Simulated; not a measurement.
# Ge8Li4Ca4, a composed functional: a self-consistent calculation at fixed positions

Program: an electronic-structure code (development build), plane waves with its own PAW datasets. The cell matches entry 7222879 of the Crystallography Open Database, at 1.044 times its volume per atom.

## Input

Lengths are in Å, energies in eV and positions fractional. Keys for the starting density, mixing and convergence are left out.

```yaml
crystal:
  lattice:
    - [8.186092, 0.0, 0.0]
    - [0.0, 3.986535, 0.0]
    - [0.0, 0.0, 10.924933]
  atoms:
    - { symbol: Ge, position: [0.66, 0.25, 0.677] }
    - { symbol: Ge, position: [0.84, 0.75, 0.177] }
    - { symbol: Ge, position: [0.16, 0.25, 0.823] }
    - { symbol: Ge, position: [0.34, 0.75, 0.323] }
    - { symbol: Li, position: [0.995, 0.25, 0.617] }
    - { symbol: Li, position: [0.505, 0.75, 0.117] }
    - { symbol: Li, position: [0.495, 0.25, 0.883] }
    - { symbol: Li, position: [0.005, 0.75, 0.383] }
    - { symbol: Ge, position: [0.227, 0.25, 0.437] }
    - { symbol: Ge, position: [0.273, 0.75, 0.937] }
    - { symbol: Ge, position: [0.727, 0.25, 0.063] }
    - { symbol: Ge, position: [0.773, 0.75, 0.563] }
    - { symbol: Ca, position: [0.135, 0.25, 0.135] }
    - { symbol: Ca, position: [0.365, 0.75, 0.635] }
    - { symbol: Ca, position: [0.635, 0.25, 0.365] }
    - { symbol: Ca, position: [0.865, 0.75, 0.865] }
kpoints:
  mp_grid: { grid: [3, 5, 2], shift: [0.0, 0.0, 0.0] }
magnetization:
  spin_polarized: false
scf:
  occupations: { method: fermi_dirac, width: 0.0379 }
  lower_state_search: "off"
hamiltonian:
  pseudopotentials: { kind: paw }
  xc: { exchange: r2scan, correlation: pbe }
basis:
  ecutwfc: 500
```

## Result

- Free energy: -42535.3485 eV per cell, -2658.4593 eV per atom (its zero depends on the PAW datasets)
- Energy extrapolated to zero smearing: -42535.3358 eV per cell
- Valence electrons: 164
- k-points at the start of the run: 12
- Spin: not polarised

Electrons near each atom are the smooth valence density's integral over a sphere (radii in Å: Ge 1.40, Li 1.40, Ca 1.40). The spheres may overlap, only waves up to 11 Å⁻¹ are summed, and the values aren't ionic charges.

| Atom | Electrons |
|---|---|
| Ge 1 | 13.00 |
| Ge 2 | 13.00 |
| Ge 3 | 13.00 |
| Ge 4 | 13.00 |
| Li 5 | 2.71 |
| Li 6 | 2.71 |
| Li 7 | 2.71 |
| Li 8 | 2.71 |
| Ge 9 | 12.98 |
| Ge 10 | 12.98 |
| Ge 11 | 12.98 |
| Ge 12 | 12.98 |
| Ca 13 | 8.36 |
| Ca 14 | 8.36 |
| Ca 15 | 8.36 |
| Ca 16 | 8.36 |

Long-wave Fourier components of the smooth valence density, as its integral over the cell times exp(-iG·r), in electrons:

| h k l | d, Å | Re | Im |
|---|---|---|---|
| 1 0 1 | 6.551 | 12.5 | 0.00 |
| 1 0 -1 | 6.551 | 12.5 | 0.00 |
| 0 0 2 | 5.463 | 1.69 | 0.00 |
| 1 0 2 | 4.544 | 42.8 | 0.00 |
| 1 0 -2 | 4.544 | -42.8 | 0.00 |
| 2 0 0 | 4.093 | -57.0 | 0.00 |
| 2 0 1 | 3.833 | 10.5 | 0.00 |
| 2 0 -1 | 3.833 | -10.5 | 0.00 |
| 0 1 1 | 3.745 | 8.61 | 0.00 |
| 0 1 -1 | 3.745 | -8.61 | 0.00 |
| 1 1 1 | 3.405 | 10.4 | 0.00 |
| 1 1 -1 | 3.405 | 10.4 | 0.00 |
| 1 -1 1 | 3.405 | -10.4 | 0.00 |
| 1 -1 -1 | 3.405 | -10.4 | 0.00 |

This state isn't known to be the ground state.
